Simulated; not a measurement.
# Rh4Si4, PBEsol: a self-consistent calculation at fixed positions

Program: an electronic-structure code (development build), plane waves with its own PAW datasets. The cell is strained, with displaced atoms. It was generated, and needn't be a real material.

## Input

Lengths are in Å, energies in eV and positions fractional. Keys for the starting density, mixing and convergence are left out.

```yaml
crystal:
  lattice:
    - [4.613972, -0.015946, -0.031577]
    - [-0.015876, 4.547287, -0.008516]
    - [2.146573, -0.016817, 4.929683]
  atoms:
    - { symbol: Rh, position: [0.199566, 0.842429, 0.098308] }
    - { symbol: Rh, position: [0.310552, 0.348565, 0.39405] }
    - { symbol: Rh, position: [0.788976, 0.151694, 0.892419] }
    - { symbol: Rh, position: [0.702522, 0.654411, 0.596764] }
    - { symbol: Si, position: [0.205392, 0.862581, 0.616649] }
    - { symbol: Si, position: [0.300483, 0.354149, 0.888921] }
    - { symbol: Si, position: [0.803307, 0.1221, 0.404255] }
    - { symbol: Si, position: [0.688741, 0.641542, 0.110454] }
kpoints:
  mp_grid: { grid: [4, 4, 4], shift: [0.0, 0.5, 0.5] }
magnetization:
  spin_polarized: false
scf:
  occupations: { method: gaussian, width: 0.0345 }
  lower_state_search: "off"
hamiltonian:
  pseudopotentials: { kind: paw }
  xc: pbesol
basis:
  ecutwfc: 420
```

## Result

- Free energy: -27847.4455 eV per cell, -3480.9307 eV per atom (its zero depends on the PAW datasets)
- Energy extrapolated to zero smearing: -27847.4455 eV per cell
- Valence electrons: 84
- k-points at the start of the run: 32
- Spin: not polarised

Electrons near each atom are the smooth valence density's integral over a sphere (radii in Å: Rh 1.40, Si 1.40). The spheres may overlap, only waves up to 11 Å⁻¹ are summed, and the values aren't ionic charges.

| Atom | Electrons |
|---|---|
| Rh 1 | 16.72 |
| Rh 2 | 16.70 |
| Rh 3 | 16.70 |
| Rh 4 | 16.74 |
| Si 5 | 3.85 |
| Si 6 | 3.84 |
| Si 7 | 3.90 |
| Si 8 | 3.91 |

Long-wave Fourier components of the smooth valence density, as its integral over the cell times exp(-iG·r), in electrons:

| h k l | d, Å | Re | Im |
|---|---|---|---|
| 0 0 1 | 4.944 | -0.26 | 0.26 |
| 0 1 0 | 4.547 | 0.05 | 0.55 |
| 1 0 0 | 4.243 | -1.67 | 0.56 |
| 1 0 1 | 4.117 | -14.3 | -0.60 |
| 0 1 -1 | 3.353 | 18.0 | -0.92 |
| 0 1 1 | 3.341 | 18.8 | 1.10 |
| 1 -1 0 | 3.110 | 8.32 | -0.79 |
| 1 1 0 | 3.095 | 8.97 | 1.78 |
| 1 -1 1 | 3.064 | -31.5 | -1.25 |
| 1 1 1 | 3.040 | 29.9 | 0.52 |
| 1 0 -1 | 2.733 | 29.5 | -1.15 |
| 1 0 2 | 2.633 | -0.75 | -1.04 |
| 0 0 2 | 2.472 | 10.4 | 0.55 |
| 1 -1 -1 | 2.343 | -15.6 | 0.94 |

This state isn't known to be the ground state.
